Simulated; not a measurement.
# CoV2O5, r2SCAN: a self-consistent calculation at fixed positions

Program: an electronic-structure code (development build), plane waves with its own PAW datasets. The cell is a crystal's, with a point defect. It was generated, and needn't be a real material.

## Input

Lengths are in Å, energies in eV and positions fractional. Keys for the starting density, mixing and convergence are left out.

```yaml
crystal:
  lattice:
    - [-0.093968, 3.471637, -0.012644]
    - [4.786521, -1.859788, -0.015724]
    - [2.521834, -0.042981, -6.444337]
  atoms:
    - { symbol: Co, position: [0.999503, 0.994746, 0.002603] }
    - { symbol: V, position: [0.834688, 0.6117, 0.664937] }
    - { symbol: V, position: [0.20209, 0.390307, 0.339957] }
    - { symbol: O, position: [0.725583, 0.329551, 0.893364] }
    - { symbol: O, position: [0.391702, 0.717363, 0.096492] }
    - { symbol: O, position: [0.999582, 0.939498, 0.724111] }
    - { symbol: O, position: [0.693303, 0.381322, 0.440479] }
    - { symbol: O, position: [0.330808, 0.615236, 0.557457] }
kpoints:
  mp_grid: { grid: [6, 4, 3], shift: [0.5, 0.5, 0.0] }
magnetization:
  spin_polarized: false
scf:
  occupations: { method: fermi_dirac }
  lower_state_search: "off"
hamiltonian:
  pseudopotentials: { kind: paw }
  xc: r2scan
total_charge: -1
basis:
  ecutwfc: 500
```

## Result

- Free energy: -13800.7762 eV per cell, -1725.0970 eV per atom (its zero depends on the PAW datasets)
- Energy extrapolated to zero smearing: -13800.6540 eV per cell
- Valence electrons: 74
- k-points at the start of the run: 36
- Spin: not polarised

Electrons near each atom are the smooth valence density's integral over a sphere (radii in Å: Co 1.39, V 1.40, O 0.95). The spheres may overlap, only waves up to 11 Å⁻¹ are summed, and the values aren't ionic charges.

| Atom | Electrons |
|---|---|
| Co 1 | 16.37 |
| V 2 | 14.10 |
| V 3 | 13.00 |
| O 4 | 5.74 |
| O 5 | 5.67 |
| O 6 | 5.70 |
| O 7 | 5.80 |
| O 8 | 5.79 |

Long-wave Fourier components of the smooth valence density, as its integral over the cell times exp(-iG·r), in electrons:

| h k l | d, Å | Re | Im |
|---|---|---|---|
| 0 0 1 | 6.432 | 1.35 | 5.72 |
| 0 1 1 | 4.483 | 16.6 | 4.64 |
| 0 1 0 | 4.401 | -7.54 | 3.02 |
| 1 -1 0 | 3.285 | 13.5 | -1.01 |
| 0 1 2 | 3.224 | 31.5 | -4.37 |
| 0 0 2 | 3.216 | 10.2 | -1.41 |
| 1 0 0 | 3.171 | 16.1 | 1.18 |
| 0 1 -1 | 3.134 | 30.8 | -2.28 |
| 1 -1 -1 | 3.094 | -8.55 | -0.83 |
| 1 0 1 | 3.016 | -5.60 | 8.69 |
| 1 -1 1 | 2.783 | 22.5 | 2.32 |
| 1 0 -1 | 2.698 | 21.4 | -5.10 |
| 1 -1 -2 | 2.465 | 5.15 | 4.40 |
| 1 0 2 | 2.434 | 2.13 | -0.19 |

This state isn't known to be the ground state.
